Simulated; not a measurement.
# Sb2Te3Sn, r2SCAN: a self-consistent calculation at fixed positions

Program: an electronic-structure code (development build), plane waves with its own PAW datasets. The cell is a crystal's, with a point defect. It was generated, and needn't be a real material.

## Input

Lengths are in Å, energies in eV and positions fractional. Keys for the starting density, mixing and convergence are left out.

```yaml
crystal:
  lattice:
    - [4.376218, 0.018828, 0.016037]
    - [-2.171803, 4.010409, 0.036007]
    - [-2.130954, 1.494475, 13.566389]
  atoms:
    - { symbol: Sb, position: [0.39255, 0.645525, 0.283569] }
    - { symbol: Sb, position: [0.643443, 0.475181, 0.710405] }
    - { symbol: Te, position: [0.243198, 0.806589, 0.412982] }
    - { symbol: Sn, position: [0.954378, 0.029626, 0.994667] }
    - { symbol: Te, position: [0.188096, 0.733524, 0.847884] }
    - { symbol: Te, position: [0.702846, 0.329504, 0.139881] }
kpoints:
  mp_grid: { grid: [5, 5, 2], shift: [0.0, 0.0, 0.5] }
magnetization:
  spin_polarized: false
scf:
  occupations: { method: methfessel_paxton, width: 0.1799 }
  lower_state_search: "off"
hamiltonian:
  pseudopotentials: { kind: paw }
  xc: r2scan
basis:
  ecutwfc: 500
```

## Result

- Free energy: -40018.8904 eV per cell, -6669.8151 eV per atom (its zero depends on the PAW datasets)
- Energy extrapolated to zero smearing: -40018.8910 eV per cell
- Valence electrons: 92
- k-points at the start of the run: 25
- Spin: not polarised

Electrons near each atom are the smooth valence density's integral over a sphere (radii in Å: Sb 1.40, Te 1.40, Sn 1.40). The spheres may overlap, only waves up to 11 Å⁻¹ are summed, and the values aren't ionic charges.

| Atom | Electrons |
|---|---|
| Sb 1 | 13.16 |
| Sb 2 | 12.87 |
| Te 3 | 14.26 |
| Sn 4 | 11.98 |
| Te 5 | 14.04 |
| Te 6 | 14.03 |

Long-wave Fourier components of the smooth valence density, as its integral over the cell times exp(-iG·r), in electrons:

| h k l | d, Å | Re | Im |
|---|---|---|---|
| 0 0 1 | 13.557 | 12.5 | -7.01 |
| 0 0 2 | 6.778 | -12.3 | 11.9 |
| 0 0 3 | 4.519 | 3.27 | -13.1 |
| 0 1 0 | 3.990 | -10.1 | 17.1 |
| 0 1 1 | 3.960 | 4.47 | -14.6 |
| 1 0 0 | 3.846 | -3.97 | -6.41 |
| 1 -1 -1 | 3.815 | -7.95 | -6.89 |
| 1 0 -1 | 3.777 | 16.0 | 4.72 |
| 1 -1 0 | 3.761 | -15.3 | -9.62 |
| 0 1 -1 | 3.708 | 7.21 | -9.54 |
| 0 1 2 | 3.636 | -5.90 | 5.41 |
| 1 0 1 | 3.627 | 8.66 | 19.6 |
| 1 -1 -2 | 3.590 | 13.8 | 16.3 |
| 1 0 -2 | 3.462 | -13.9 | -9.55 |

This state isn't known to be the ground state.
